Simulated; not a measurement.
# O2HgCs2, PBE: a self-consistent calculation at fixed positions

Program: an electronic-structure code (development build), plane waves with its own PAW datasets. The cell matches entry 1537428 of the Crystallography Open Database, at 0.991 times its volume per atom.

## Input

Lengths are in Å, energies in eV and positions fractional. Keys for the starting density, mixing and convergence are left out.

```yaml
crystal:
  lattice:
    - [0.0, 4.336814, 0.0]
    - [4.336814, 0.0, 0.0]
    - [2.168407, 2.168407, -7.233009]
  atoms:
    - { symbol: O, position: [0.136, 0.136, 0.728] }
    - { symbol: O, position: [0.864, 0.864, 0.272] }
    - { symbol: Hg, position: [0.0, 0.0, 0.0] }
    - { symbol: Cs, position: [0.343, 0.343, 0.314] }
    - { symbol: Cs, position: [0.657, 0.657, 0.686] }
kpoints:
  mp_grid: { grid: [4, 4, 3], shift: [0.5, 0.5, 0.5] }
magnetization:
  spin_polarized: false
scf:
  occupations: { method: fermi_dirac }
  lower_state_search: "off"
hamiltonian:
  pseudopotentials: { kind: paw }
  xc: pbe
basis:
  ecutwfc: 420
```

## Result

- Free energy: -26289.9994 eV per cell, -5257.9999 eV per atom (its zero depends on the PAW datasets)
- Energy extrapolated to zero smearing: -26289.9994 eV per cell
- Valence electrons: 50
- k-points at the start of the run: 16
- Spin: not polarised

Electrons near each atom are the smooth valence density's integral over a sphere (radii in Å: O 0.95, Hg 1.40, Cs 1.40). The spheres may overlap, only waves up to 11 Å⁻¹ are summed, and the values aren't ionic charges.

| Atom | Electrons |
|---|---|
| O 1 | 5.58 |
| O 2 | 5.58 |
| Hg 3 | 18.90 |
| Cs 4 | 6.71 |
| Cs 5 | 6.71 |

Long-wave Fourier components of the smooth valence density, as its integral over the cell times exp(-iG·r), in electrons:

| h k l | d, Å | Re | Im |
|---|---|---|---|
| 0 0 1 | 7.233 | 10.9 | 0.00 |
| 0 1 0 | 4.154 | 17.0 | 0.00 |
| 0 1 1 | 4.154 | 17.0 | 0.00 |
| 1 0 0 | 4.154 | 17.0 | 0.00 |
| 1 0 1 | 4.154 | 17.0 | 0.00 |
| 0 0 2 | 3.616 | -1.51 | 0.00 |
| 0 1 2 | 3.224 | 12.0 | 0.00 |
| 0 1 -1 | 3.224 | 12.0 | 0.00 |
| 1 0 2 | 3.224 | 12.0 | 0.00 |
| 1 0 -1 | 3.224 | 12.0 | 0.00 |
| 1 1 1 | 3.067 | 28.1 | 0.00 |
| 1 -1 0 | 3.067 | 28.1 | 0.00 |
| 1 1 0 | 2.823 | 8.52 | 0.00 |
| 1 1 2 | 2.823 | 8.52 | 0.00 |

This state isn't known to be the ground state.
